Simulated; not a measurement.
# Ba8O7N, PBE: a self-consistent calculation at fixed positions

Program: an electronic-structure code (development build), plane waves with its own PAW datasets. The cell is a crystal's, with a point defect. It was generated, and needn't be a real material.

## Input

Lengths are in Å, energies in eV and positions fractional. Keys for the starting density, mixing and convergence are left out.

```yaml
crystal:
  lattice:
    - [0.0, 5.51623289, 5.51623289]
    - [5.51623289, 0.0, 5.51623289]
    - [5.51623289, 5.51623289, 0.0]
  atoms:
    - { symbol: Ba, position: [0.0, 0.0, 0.0] }
    - { symbol: Ba, position: [0.002926728, 0.002926728, 0.497073272] }
    - { symbol: Ba, position: [0.002926728, 0.497073272, 0.002926728] }
    - { symbol: Ba, position: [0.002926728, 0.497073272, 0.497073272] }
    - { symbol: Ba, position: [0.497073272, 0.002926728, 0.002926728] }
    - { symbol: Ba, position: [0.497073272, 0.002926728, 0.497073272] }
    - { symbol: Ba, position: [0.497073272, 0.497073272, 0.002926728] }
    - { symbol: Ba, position: [0.5, 0.5, 0.5] }
    - { symbol: O, position: [0.25, 0.25, 0.25] }
    - { symbol: O, position: [0.25, 0.25, 0.75] }
    - { symbol: O, position: [0.25, 0.75, 0.25] }
    - { symbol: O, position: [0.25, 0.75, 0.75] }
    - { symbol: O, position: [0.75, 0.25, 0.25] }
    - { symbol: O, position: [0.75, 0.25, 0.75] }
    - { symbol: O, position: [0.75, 0.75, 0.25] }
    - { symbol: "N", position: [0.75, 0.75, 0.75], spin: 1.0 }
kpoints:
  mp_grid: { grid: [3, 3, 3], shift: [0.0, 0.0, 0.0] }
magnetization:
  spin_polarized: true
scf:
  occupations: { method: fermi_dirac, width: 0.0347 }
hamiltonian:
  pseudopotentials: { kind: paw }
  xc: pbe
basis:
  ecutwfc: 420
```

## Result

- Free energy: -51969.8745 eV per cell, -3248.1172 eV per atom (its zero depends on the PAW datasets)
- Energy extrapolated to zero smearing: -51969.8643 eV per cell
- Valence electrons: 127
- k-points at the start of the run: 4
- Spin: collinear
- Total spin moment of the cell: about 1.0 μB

Electrons near each atom are the smooth valence density's integral over a sphere (radii in Å: Ba 1.40, O 0.95, N 1.02). The spheres may overlap, only waves up to 11 Å⁻¹ are summed, and the values aren't ionic charges. The spin moments are the program's own, from other spheres that don't overlap.

| Atom | Electrons | Spin moment, μB |
|---|---|---|
| Ba 1 | 7.43 | 0.00 |
| Ba 2 | 7.44 | 0.01 |
| Ba 3 | 7.44 | 0.01 |
| Ba 4 | 7.44 | 0.01 |
| Ba 5 | 7.44 | 0.01 |
| Ba 6 | 7.44 | 0.01 |
| Ba 7 | 7.44 | 0.01 |
| Ba 8 | 7.43 | 0.00 |
| O 9 | 5.59 | 0.13 |
| O 10 | 5.58 | 0.00 |
| O 11 | 5.58 | 0.00 |
| O 12 | 5.58 | 0.00 |
| O 13 | 5.58 | 0.00 |
| O 14 | 5.58 | 0.00 |
| O 15 | 5.58 | 0.00 |
| N 16 | 4.58 | 0.74 |

Long-wave Fourier components of the smooth valence density, as its integral over the cell times exp(-iG·r), in electrons:

| h k l | d, Å | Re | Im |
|---|---|---|---|
| 0 0 1 | 6.370 | 0.00 | -1.83 |
| 0 1 0 | 6.370 | 0.00 | -1.83 |
| 1 0 0 | 6.370 | 0.00 | -1.83 |
| 1 1 1 | 6.370 | 0.00 | 1.83 |
| 0 1 1 | 5.516 | 1.08 | 0.00 |
| 1 0 1 | 5.516 | 1.08 | 0.00 |
| 1 1 0 | 5.516 | 1.08 | 0.00 |
| 0 1 -1 | 3.901 | -1.12 | 0.00 |
| 1 0 -1 | 3.901 | -1.12 | 0.00 |
| 1 1 2 | 3.901 | -1.12 | 0.00 |
| 1 2 1 | 3.901 | -1.12 | 0.00 |
| 1 -1 0 | 3.901 | -1.12 | 0.00 |
| 2 1 1 | 3.901 | -1.12 | 0.00 |
| 0 1 2 | 3.326 | 0.00 | 0.95 |

This state isn't known to be the ground state.
